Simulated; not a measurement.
# InPt4, r2SCAN: a self-consistent calculation at fixed positions

Program: an electronic-structure code (development build), plane waves with its own PAW datasets. The system is an isolated atom, molecule or cluster in a periodic box.

## Input

Lengths are in Å, energies in eV and positions fractional. Keys for the starting density, mixing and convergence are left out.

```yaml
crystal:
  lattice:
    - [11.728276, 0.0, 0.0]
    - [0.0, 11.728276, 0.0]
    - [0.0, 0.0, 11.728276]
  atoms:
    - { symbol: In, position: [0.5, 0.5, 0.5] }
    - { symbol: Pt, position: [0.631142805, 0.368857195, 0.368857195] }
    - { symbol: Pt, position: [0.368857195, 0.631142805, 0.368857195] }
    - { symbol: Pt, position: [0.368857195, 0.368857195, 0.631142805] }
    - { symbol: Pt, position: [0.631142805, 0.631142805, 0.631142805] }
kpoints:
  mp_grid: { grid: [1, 1, 1], shift: [0.0, 0.0, 0.0] }
magnetization:
  spin_polarized: false
scf:
  occupations: { method: fermi_dirac, width: 0.0249 }
  lower_state_search: "off"
hamiltonian:
  pseudopotentials: { kind: paw }
  xc: r2scan
basis:
  ecutwfc: 500
```

## Result

- Free energy: -55741.5169 eV per cell, -11148.3034 eV per atom (its zero depends on the PAW datasets)
- Energy extrapolated to zero smearing: -55741.4832 eV per cell
- Valence electrons: 85
- k-points at the start of the run: 1
- Spin: not polarised

Electrons near each atom are the smooth valence density's integral over a sphere (radii in Å: In 1.40, Pt 1.40). The spheres may overlap, only waves up to 11 Å⁻¹ are summed, and the values aren't ionic charges.

| Atom | Electrons |
|---|---|
| In 1 | 11.46 |
| Pt 2 | 16.67 |
| Pt 3 | 16.67 |
| Pt 4 | 16.67 |
| Pt 5 | 16.67 |

Long-wave Fourier components of the smooth valence density, as its integral over the cell times exp(-iG·r), in electrons:

| h k l | d, Å | Re | Im |
|---|---|---|---|
| 0 0 1 | 11.728 | -59.7 | 0.00 |
| 0 1 0 | 11.728 | -59.7 | 0.00 |
| 1 0 0 | 11.728 | -59.7 | 0.00 |
| 0 1 1 | 8.293 | 42.9 | 0.00 |
| 0 1 -1 | 8.293 | 42.9 | 0.00 |
| 1 0 1 | 8.293 | 42.9 | 0.00 |
| 1 0 -1 | 8.293 | 42.9 | 0.00 |
| 1 1 0 | 8.293 | 42.9 | 0.00 |
| 1 -1 0 | 8.293 | 42.9 | 0.00 |
| 1 1 1 | 6.771 | -31.8 | -25.4 |
| 1 1 -1 | 6.771 | -31.8 | 25.4 |
| 1 -1 1 | 6.771 | -31.8 | 25.4 |
| 1 -1 -1 | 6.771 | -31.8 | -25.4 |
| 0 0 2 | 5.864 | 6.43 | 0.00 |

This state isn't known to be the ground state.
